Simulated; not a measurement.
# S8Tl4Au2P2, revPBE: a self-consistent calculation at fixed positions

Program: an electronic-structure code (development build), plane waves with its own PAW datasets. The cell is a known structure type with other elements put in, at an estimated volume, with no exact symmetry. It was generated, and needn't be a real material.

## Input

Lengths are in Å, energies in eV and positions fractional. Keys for the starting density, mixing and convergence are left out.

```yaml
crystal:
  lattice:
    - [6.40299688, -0.00580128, 0.0030354]
    - [-0.00598925, 6.61982736, -0.01138774]
    - [-0.60601166, -0.01510939, 9.13183904]
  atoms:
    - { symbol: S, position: [0.930905, 0.493686, 0.232281] }
    - { symbol: S, position: [0.155194, 0.022005, 0.771698] }
    - { symbol: S, position: [0.102883, 0.459371, 0.776752] }
    - { symbol: S, position: [0.859744, 0.036395, 0.237192] }
    - { symbol: Tl, position: [0.445659, 0.254527, 0.155912] }
    - { symbol: Tl, position: [0.554476, 0.74993, 0.81413] }
    - { symbol: S, position: [0.297791, 0.249835, 0.496759] }
    - { symbol: S, position: [0.716759, 0.754101, 0.49107] }
    - { symbol: Au, position: [0.024159, 0.485533, 0.034663] }
    - { symbol: Au, position: [0.96967, 0.007752, 0.020371] }
    - { symbol: P, position: [0.277194, 0.271336, 0.72548] }
    - { symbol: P, position: [0.736952, 0.718418, 0.277428] }
    - { symbol: Tl, position: [0.809913, 0.223175, 0.534121] }
    - { symbol: Tl, position: [0.195122, 0.740624, 0.466017] }
    - { symbol: S, position: [0.568208, 0.267438, 0.855644] }
    - { symbol: S, position: [0.445693, 0.727757, 0.144958] }
kpoints:
  mp_grid: { grid: [3, 3, 2], shift: [0.0, 0.5, 0.5] }
magnetization:
  spin_polarized: false
scf:
  occupations: { method: fermi_dirac }
  lower_state_search: "off"
hamiltonian:
  pseudopotentials: { kind: paw }
  xc: revpbe
basis:
  ecutwfc: 420
```

## Result

- Free energy: -80891.2736 eV per cell, -5055.7046 eV per atom (its zero depends on the PAW datasets)
- Energy extrapolated to zero smearing: -80891.2732 eV per cell
- Valence electrons: 148
- k-points at the start of the run: 9
- Spin: not polarised

Electrons near each atom are the smooth valence density's integral over a sphere (radii in Å: S 1.32, Tl 1.40, Au 1.40, P 1.39). The spheres may overlap, only waves up to 11 Å⁻¹ are summed, and the values aren't ionic charges.

| Atom | Electrons |
|---|---|
| S 1 | 6.27 |
| S 2 | 5.66 |
| S 3 | 5.90 |
| S 4 | 5.55 |
| Tl 5 | 11.18 |
| Tl 6 | 11.14 |
| S 7 | 5.35 |
| S 8 | 5.50 |
| Au 9 | 18.25 |
| Au 10 | 17.91 |
| P 11 | 6.29 |
| P 12 | 5.40 |
| Tl 13 | 11.17 |
| Tl 14 | 11.16 |
| S 15 | 5.35 |
| S 16 | 5.30 |

Long-wave Fourier components of the smooth valence density, as the integral over the cell of the density times exp(-iG·r), in electrons:

| h k l | d, Å | Re | Im |
|---|---|---|---|
| 0 0 1 | 9.132 | 20.3 | -5.56 |
| 0 1 0 | 6.620 | -1.38 | -5.72 |
| 1 0 0 | 6.389 | 21.9 | -0.16 |
| 1 0 -1 | 5.405 | 7.64 | 7.07 |
| 0 1 -1 | 5.369 | -2.66 | -7.17 |
| 0 1 1 | 5.351 | -1.00 | -1.82 |
| 1 0 1 | 5.080 | 19.1 | -7.21 |
| 1 -1 0 | 4.602 | -0.30 | 11.3 |
| 1 1 0 | 4.593 | -0.36 | 3.82 |
| 0 0 2 | 4.566 | 20.0 | -10.6 |
| 1 1 -1 | 4.187 | -21.4 | 2.08 |
| 1 -1 -1 | 4.186 | 16.9 | 1.06 |
| 1 -1 1 | 4.037 | 1.84 | 6.84 |
| 1 1 1 | 4.024 | 3.08 | 1.89 |

This state isn't known to be the ground state.
